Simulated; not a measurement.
# GeTe, PBE: a self-consistent calculation at fixed positions

Program: an electronic-structure code (development build), plane waves with its own PAW datasets. The cell is a known structure type with other elements put in, then strained and with its atoms displaced. It was generated, and needn't be a real material.

## Input

Lengths are in Å, energies in eV and positions fractional. Keys for the starting density, mixing and convergence are left out.

```yaml
crystal:
  lattice:
    - [0.002135, 3.978528, 0.048673]
    - [4.110663, 0.002135, 0.075125]
    - [1.997431, 1.952126, -3.253943]
  atoms:
    - { symbol: Ge, position: [0.427627, 0.420932, 0.167461] }
    - { symbol: Te, position: [0.988003, 0.989339, 0.008849] }
kpoints:
  mp_grid: { grid: [5, 5, 5], shift: [0.5, 0.5, 0.5] }
magnetization:
  spin_polarized: false
scf:
  occupations: { method: fermi_dirac }
  lower_state_search: "off"
hamiltonian:
  pseudopotentials: { kind: paw }
  xc: pbe
basis:
  ecutwfc: 420
```

## Result

- Free energy: -11274.9265 eV per cell, -5637.4633 eV per atom (its zero depends on the PAW datasets)
- Energy extrapolated to zero smearing: -11274.9221 eV per cell
- Valence electrons: 30
- k-points at the start of the run: 63
- Spin: not polarised

Electrons near each atom are the smooth valence density's integral over a sphere (radii in Å: Ge 1.40, Te 1.40). The spheres may overlap, only waves up to 11 Å⁻¹ are summed, and the values aren't ionic charges.

| Atom | Electrons |
|---|---|
| Ge 1 | 12.67 |
| Te 2 | 14.09 |

Long-wave Fourier components of the smooth valence density, as the integral over the cell of the density times exp(-iG·r), in electrons:

| h k l | d, Å | Re | Im |
|---|---|---|---|
| 0 1 0 | 3.550 | 1.48 | -4.28 |
| 1 0 0 | 3.447 | 1.18 | -3.76 |
| 0 1 1 | 3.437 | 1.69 | 5.56 |
| 1 0 1 | 3.375 | 1.85 | 5.95 |
| 0 0 1 | 3.313 | 15.2 | -9.38 |
| 1 1 1 | 2.858 | 18.2 | -0.15 |
| 1 -1 0 | 2.857 | 18.3 | -0.31 |
| 1 1 0 | 2.211 | 11.3 | 7.38 |
| 1 -1 1 | 2.172 | 10.2 | -7.22 |
| 1 -1 -1 | 2.155 | 10.7 | 6.97 |
| 1 1 2 | 2.121 | 9.54 | -6.78 |
| 0 2 1 | 2.054 | 13.6 | 0.05 |
| 2 0 1 | 1.989 | 13.0 | -0.47 |
| 0 1 -1 | 1.976 | 5.63 | -6.48 |

This state isn't known to be the ground state.
